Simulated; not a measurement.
# Bi2Pt2F2, PBEsol: a self-consistent calculation at fixed positions

Program: an electronic-structure code (development build), plane waves with its own PAW datasets. The cell is a known structure type with other elements put in, then strained and with its atoms displaced. It was generated, and needn't be a real material.

## Input

Lengths are in Å, energies in eV and positions fractional. Keys for the starting density, mixing and convergence are left out.

```yaml
crystal:
  lattice:
    - [3.938516, 0.006782, -0.003818]
    - [0.006782, 3.938948, -0.000939]
    - [-0.00634, -0.001559, 6.546148]
  atoms:
    - { symbol: Bi, position: [0.032826, 0.532395, 0.196947] }
    - { symbol: Bi, position: [0.505883, 0.964608, 0.796293] }
    - { symbol: Pt, position: [0.010832, 0.008166, 0.042787] }
    - { symbol: Pt, position: [0.532594, 0.473357, 0.027422] }
    - { symbol: F, position: [0.039499, 0.536554, 0.650954] }
    - { symbol: F, position: [0.451207, 0.965086, 0.367691] }
kpoints:
  mp_grid: { grid: [5, 5, 3], shift: [0.0, 0.0, 0.5] }
magnetization:
  spin_polarized: false
scf:
  occupations: { method: cold, width: 0.073 }
  lower_state_search: "off"
hamiltonian:
  pseudopotentials: { kind: paw }
  xc: pbesol
basis:
  ecutwfc: 420
```

## Result

- Free energy: -50842.6396 eV per cell, -8473.7733 eV per atom (its zero depends on the PAW datasets)
- Energy extrapolated to zero smearing: -50842.6401 eV per cell
- Valence electrons: 80
- k-points at the start of the run: 38
- Spin: not polarised

Electrons near each atom are the smooth valence density's integral over a sphere (radii in Å: Bi 1.40, Pt 1.40, F 0.96). The spheres may overlap, only waves up to 11 Å⁻¹ are summed, and the values aren't ionic charges.

| Atom | Electrons |
|---|---|
| Bi 1 | 14.25 |
| Bi 2 | 13.16 |
| Pt 3 | 18.11 |
| Pt 4 | 18.00 |
| F 5 | 6.59 |
| F 6 | 6.61 |

Long-wave Fourier components of the smooth valence density, as its integral over the cell times exp(-iG·r), in electrons:

| h k l | d, Å | Re | Im |
|---|---|---|---|
| 0 0 1 | 6.546 | 30.5 | -6.33 |
| 0 1 0 | 3.939 | 0.13 | 4.05 |
| 1 0 0 | 3.938 | 0.14 | -3.23 |
| 1 0 -1 | 3.378 | 2.66 | 12.2 |
| 0 1 -1 | 3.376 | -0.17 | -9.41 |
| 0 1 1 | 3.374 | -1.81 | 3.40 |
| 1 0 1 | 3.372 | -1.22 | -5.92 |
| 0 0 2 | 3.273 | 4.93 | -10.3 |
| 1 1 0 | 2.790 | -2.83 | -0.25 |
| 1 -1 0 | 2.780 | -5.17 | -2.33 |
| 1 1 -1 | 2.568 | 20.1 | 4.41 |
| 1 1 1 | 2.565 | 19.2 | -5.47 |
| 1 -1 -1 | 2.560 | 22.2 | 1.47 |
| 1 -1 1 | 2.558 | 17.1 | -6.93 |

This state isn't known to be the ground state.
